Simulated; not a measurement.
# Ir6CaAs4, r2SCAN: a self-consistent calculation at fixed positions

Program: an electronic-structure code (development build), plane waves with its own PAW datasets. The cell is a known structure type with other elements put in, then strained and with its atoms displaced. It was generated, and needn't be a real material.

## Input

Lengths are in Å, energies in eV and positions fractional. Keys for the starting density, mixing and convergence are left out.

```yaml
crystal:
  lattice:
    - [7.266244, -0.17571, -0.090408]
    - [-3.785292, 6.591823, -0.033447]
    - [-0.047144, -0.047358, 3.790763]
  atoms:
    - { symbol: Ir, position: [0.528017, 0.45433, 0.996748] }
    - { symbol: Ir, position: [0.918025, 0.457281, 0.991126] }
    - { symbol: Ir, position: [0.538544, 0.071238, 0.00361] }
    - { symbol: Ca, position: [0.006158, 0.995488, 0.007352] }
    - { symbol: As, position: [0.827004, 0.190556, 0.522266] }
    - { symbol: As, position: [0.373355, 0.188534, 0.502024] }
    - { symbol: As, position: [0.807105, 0.630397, 0.493977] }
    - { symbol: As, position: [0.332525, 0.676569, 0.009437] }
    - { symbol: Ir, position: [0.212334, 0.795512, 0.501173] }
    - { symbol: Ir, position: [0.608045, 0.800281, 0.5214] }
    - { symbol: Ir, position: [0.190345, 0.393934, 0.502935] }
kpoints:
  mp_grid: { grid: [3, 3, 5], shift: [0.0, 0.5, 0.5] }
magnetization:
  spin_polarized: false
scf:
  occupations: { method: fermi_dirac }
  lower_state_search: "off"
hamiltonian:
  pseudopotentials: { kind: paw }
  xc: r2scan
basis:
  ecutwfc: 500
```

## Result

- Free energy: -92975.0485 eV per cell, -8452.2771 eV per atom (its zero depends on the PAW datasets)
- Energy extrapolated to zero smearing: -92974.9578 eV per cell
- Valence electrons: 172
- k-points at the start of the run: 23
- Spin: not polarised

Electrons near each atom are the smooth valence density's integral over a sphere (radii in Å: Ir 1.40, Ca 1.40, As 1.40). The spheres may overlap, only waves up to 11 Å⁻¹ are summed, and the values aren't ionic charges.

| Atom | Electrons |
|---|---|
| Ir 1 | 16.06 |
| Ir 2 | 16.05 |
| Ir 3 | 16.06 |
| Ca 4 | 8.53 |
| As 5 | 14.63 |
| As 6 | 14.42 |
| As 7 | 14.49 |
| As 8 | 14.70 |
| Ir 9 | 16.17 |
| Ir 10 | 16.16 |
| Ir 11 | 16.20 |

Long-wave Fourier components of the smooth valence density, as its integral over the cell times exp(-iG·r), in electrons:

| h k l | d, Å | Re | Im |
|---|---|---|---|
| 0 1 0 | 6.497 | -15.0 | 1.74 |
| 1 -1 0 | 6.470 | -15.7 | 3.84 |
| 1 0 0 | 6.211 | -15.4 | -2.54 |
| 1 -2 0 | 3.800 | -5.26 | 2.05 |
| 0 0 1 | 3.789 | -16.1 | 2.91 |
| 1 1 0 | 3.643 | -5.99 | -2.56 |
| 2 -1 0 | 3.629 | -5.33 | 4.79 |
| 0 1 -1 | 3.310 | -9.49 | -3.29 |
| 1 0 -1 | 3.285 | -8.10 | 2.66 |
| 1 -1 -1 | 3.284 | -8.78 | -4.39 |
| 1 -1 1 | 3.255 | -13.0 | -5.62 |
| 0 2 0 | 3.248 | -6.68 | -7.32 |
| 0 1 1 | 3.237 | -7.08 | -2.80 |
| 2 -2 0 | 3.235 | 0.97 | -13.7 |

This state isn't known to be the ground state.
